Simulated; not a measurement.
# Hg2I4, CAM-B3LYP: a self-consistent calculation at fixed positions

Program: an electronic-structure code (development build), plane waves with its own PAW datasets. The cell is strained, with displaced atoms. It was generated, and needn't be a real material.

## Input

Lengths are in Å, energies in eV and positions fractional. Keys for the starting density, mixing and convergence are left out.

```yaml
crystal:
  lattice:
    - [2.376924, 3.64752, -0.018454]
    - [2.342795, -3.625713, 0.004704]
    - [0.040503, 0.043586, -13.687958]
  atoms:
    - { symbol: Hg, position: [0.701474, 0.365167, 0.008988] }
    - { symbol: Hg, position: [0.338595, 0.652234, 0.504349] }
    - { symbol: I, position: [0.918302, 0.07866, 0.131148] }
    - { symbol: I, position: [0.077661, 0.917393, 0.631859] }
    - { symbol: I, position: [0.365937, 0.590134, 0.868499] }
    - { symbol: I, position: [0.581523, 0.377004, 0.372018] }
kpoints:
  mp_grid: { grid: [3, 3, 1], shift: [0, 0, 0] }
magnetization:
  spin_polarized: false
scf:
  occupations: { method: cold, width: 0.0917 }
hamiltonian:
  pseudopotentials: { kind: paw }
  xc: cam_b3lyp
basis:
  ecutwfc: 420
```

## Result

The hybrid ran on the mesh above. Its free energy and density were then corrected to a 5×5×2 mesh, by adding the change that a BLYP run showed between the two meshes.

- Free energy: -57838.4173 eV per cell, -9639.7362 eV per atom (its zero depends on the PAW datasets)
- Valence electrons: 108
- k-points at the start of the run: 5
- Spin: not polarised

Electrons near each atom are the smooth valence density's integral over a sphere (radii in Å: Hg 1.40, I 1.40). The spheres may overlap, only waves up to 11 Å⁻¹ are summed, and the values aren't ionic charges.

| Atom | Electrons |
|---|---|
| Hg 1 | 18.53 |
| Hg 2 | 18.57 |
| I 3 | 15.18 |
| I 4 | 15.14 |
| I 5 | 15.07 |
| I 6 | 15.13 |

Long-wave Fourier components of the smooth valence density, as the integral over the cell of the density times exp(-iG·r), in electrons:

| h k l | d, Å | Re | Im |
|---|---|---|---|
| 0 0 1 | 13.688 | -0.24 | -0.25 |
| 0 0 2 | 6.844 | 31.5 | -2.90 |
| 0 0 3 | 4.562 | -0.63 | -2.18 |
| 1 0 0 | 3.976 | -9.81 | -1.36 |
| 0 1 0 | 3.942 | -16.2 | -0.73 |
| 1 0 1 | 3.827 | 25.7 | 25.9 |
| 1 0 -1 | 3.809 | -15.4 | 22.2 |
| 0 1 1 | 3.790 | -22.3 | -21.6 |
| 0 1 -1 | 3.787 | 18.3 | -19.6 |
| 1 -1 0 | 3.636 | 4.86 | 1.25 |
| 1 -1 1 | 3.520 | -5.69 | 3.01 |
| 1 -1 -1 | 3.509 | 0.19 | 4.38 |
| 1 0 2 | 3.450 | -7.95 | -34.3 |
| 1 0 -2 | 3.425 | -15.8 | 37.8 |

This state isn't known to be the ground state.
